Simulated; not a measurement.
# Nd2Cu2O2S2, PBE: a self-consistent calculation at fixed positions

Program: an electronic-structure code (development build), plane waves with its own PAW datasets. The cell is strained, with displaced atoms. It was generated, and needn't be a real material.

## Input

Lengths are in Å, energies in eV and positions fractional. Keys for the starting density, mixing and convergence are left out.

```yaml
crystal:
  lattice:
    - [3.912239, 0.015085, -0.052651]
    - [0.015085, 3.981014, 0.016772]
    - [-0.113214, 0.036065, 8.515477]
  atoms:
    - { symbol: Nd, position: [0.217415, 0.274098, 0.134064] }
    - { symbol: Nd, position: [0.725616, 0.802662, 0.838767] }
    - { symbol: Cu, position: [0.180079, 0.729736, 0.513369] }
    - { symbol: Cu, position: [0.774712, 0.222724, 0.501097] }
    - { symbol: O, position: [0.198047, 0.725534, 0.004228] }
    - { symbol: O, position: [0.724902, 0.189897, 0.996103] }
    - { symbol: S, position: [0.259474, 0.26721, 0.637408] }
    - { symbol: S, position: [0.721008, 0.759114, 0.33245] }
kpoints:
  mp_grid: { grid: [5, 5, 2], shift: [0.5, 0.0, 0.0] }
magnetization:
  spin_polarized: false
scf:
  occupations: { method: fermi_dirac }
  lower_state_search: "off"
hamiltonian:
  pseudopotentials: { kind: paw }
  xc: pbe
basis:
  ecutwfc: 420
```

## Result

- Free energy: -30857.8498 eV per cell, -3857.2312 eV per atom (its zero depends on the PAW datasets)
- Energy extrapolated to zero smearing: -30857.2559 eV per cell
- Valence electrons: 90
- k-points at the start of the run: 26
- Spin: not polarised

Electrons near each atom are the smooth valence density's integral over a sphere (radii in Å: Nd 1.40, Cu 1.40, O 0.95, S 1.32). The spheres may overlap, only waves up to 11 Å⁻¹ are summed, and the values aren't ionic charges.

| Atom | Electrons |
|---|---|
| Nd 1 | 11.68 |
| Nd 2 | 11.69 |
| Cu 3 | 18.89 |
| Cu 4 | 18.84 |
| O 5 | 5.71 |
| O 6 | 5.74 |
| S 7 | 5.62 |
| S 8 | 5.39 |

Long-wave Fourier components of the smooth valence density, as its integral over the cell times exp(-iG·r), in electrons:

| h k l | d, Å | Re | Im |
|---|---|---|---|
| 0 0 1 | 8.513 | -16.1 | 2.30 |
| 0 0 2 | 4.256 | 35.4 | -4.42 |
| 0 1 0 | 3.981 | 3.16 | 0.12 |
| 1 0 0 | 3.911 | 9.70 | 1.61 |
| 0 1 1 | 3.618 | -6.58 | 2.07 |
| 0 1 -1 | 3.594 | 8.76 | -3.07 |
| 1 0 -1 | 3.591 | -1.20 | -0.29 |
| 1 0 1 | 3.518 | -13.4 | -2.97 |
| 0 1 2 | 2.920 | -12.8 | 0.89 |
| 1 0 -2 | 2.919 | 28.4 | 2.22 |
| 0 1 -2 | 2.895 | 14.2 | -6.16 |
| 1 0 2 | 2.842 | -8.73 | -4.74 |
| 0 0 3 | 2.838 | -25.9 | 2.22 |
| 1 1 0 | 2.801 | 17.0 | 12.9 |

This state isn't known to be the ground state.
